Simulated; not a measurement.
# Rh2LuB2, r2SCAN: a self-consistent calculation at fixed positions

Program: an electronic-structure code (development build), plane waves with its own PAW datasets. The cell is a known structure type with other elements put in, then strained and with its atoms displaced. It was generated, and needn't be a real material.

## Input

Lengths are in Å, energies in eV and positions fractional. Keys for the starting density, mixing and convergence are left out.

```yaml
crystal:
  lattice:
    - [0.034837, 3.599679, 0.01746]
    - [3.576505, 0.034837, -0.050313]
    - [1.872448, 1.794084, -4.778793]
  atoms:
    - { symbol: Rh, position: [0.713893, 0.241786, 0.518261] }
    - { symbol: Rh, position: [0.245586, 0.738842, 0.502498] }
    - { symbol: Lu, position: [0.99473, 0.998959, 0.008042] }
    - { symbol: B, position: [0.370964, 0.39328, 0.241479] }
    - { symbol: B, position: [0.630962, 0.618277, 0.735219] }
kpoints:
  mp_grid: { grid: [5, 5, 4], shift: [0.0, 0.5, 0.5] }
magnetization:
  spin_polarized: false
scf:
  occupations: { method: fermi_dirac, width: 0.1185 }
  lower_state_search: "off"
hamiltonian:
  pseudopotentials: { kind: paw }
  xc: r2scan
basis:
  ecutwfc: 500
```

## Result

- Free energy: -27890.2654 eV per cell, -5578.0531 eV per atom (its zero depends on the PAW datasets)
- Energy extrapolated to zero smearing: -27890.2284 eV per cell
- Valence electrons: 65
- k-points at the start of the run: 50
- Spin: not polarised

Electrons near each atom are the smooth valence density's integral over a sphere (radii in Å: Rh 1.40, Lu 1.40, B 1.15). The spheres may overlap, only waves up to 11 Å⁻¹ are summed, and the values aren't ionic charges.

| Atom | Electrons |
|---|---|
| Rh 1 | 17.08 |
| Rh 2 | 17.07 |
| Lu 3 | 22.98 |
| B 4 | 2.93 |
| B 5 | 3.18 |

Long-wave Fourier components of the smooth valence density, as its integral over the cell times exp(-iG·r), in electrons:

| h k l | d, Å | Re | Im |
|---|---|---|---|
| 0 0 1 | 4.761 | -7.02 | 0.76 |
| 0 1 1 | 3.378 | 17.7 | -0.89 |
| 1 0 0 | 3.378 | 13.8 | 0.31 |
| 1 0 1 | 3.355 | 17.1 | -0.41 |
| 0 1 0 | 3.316 | 15.5 | 0.19 |
| 1 1 1 | 2.562 | -0.70 | -2.38 |
| 1 -1 0 | 2.512 | -0.65 | -0.73 |
| 0 1 2 | 2.407 | 14.3 | -1.11 |
| 1 0 -1 | 2.393 | 18.5 | 1.62 |
| 0 0 2 | 2.380 | 29.4 | -3.96 |
| 1 0 2 | 2.369 | 15.8 | -0.82 |
| 0 1 -1 | 2.341 | 14.9 | 0.63 |
| 1 1 2 | 2.268 | 29.8 | 0.06 |
| 1 -1 -1 | 2.247 | 29.1 | 3.11 |

This state isn't known to be the ground state.
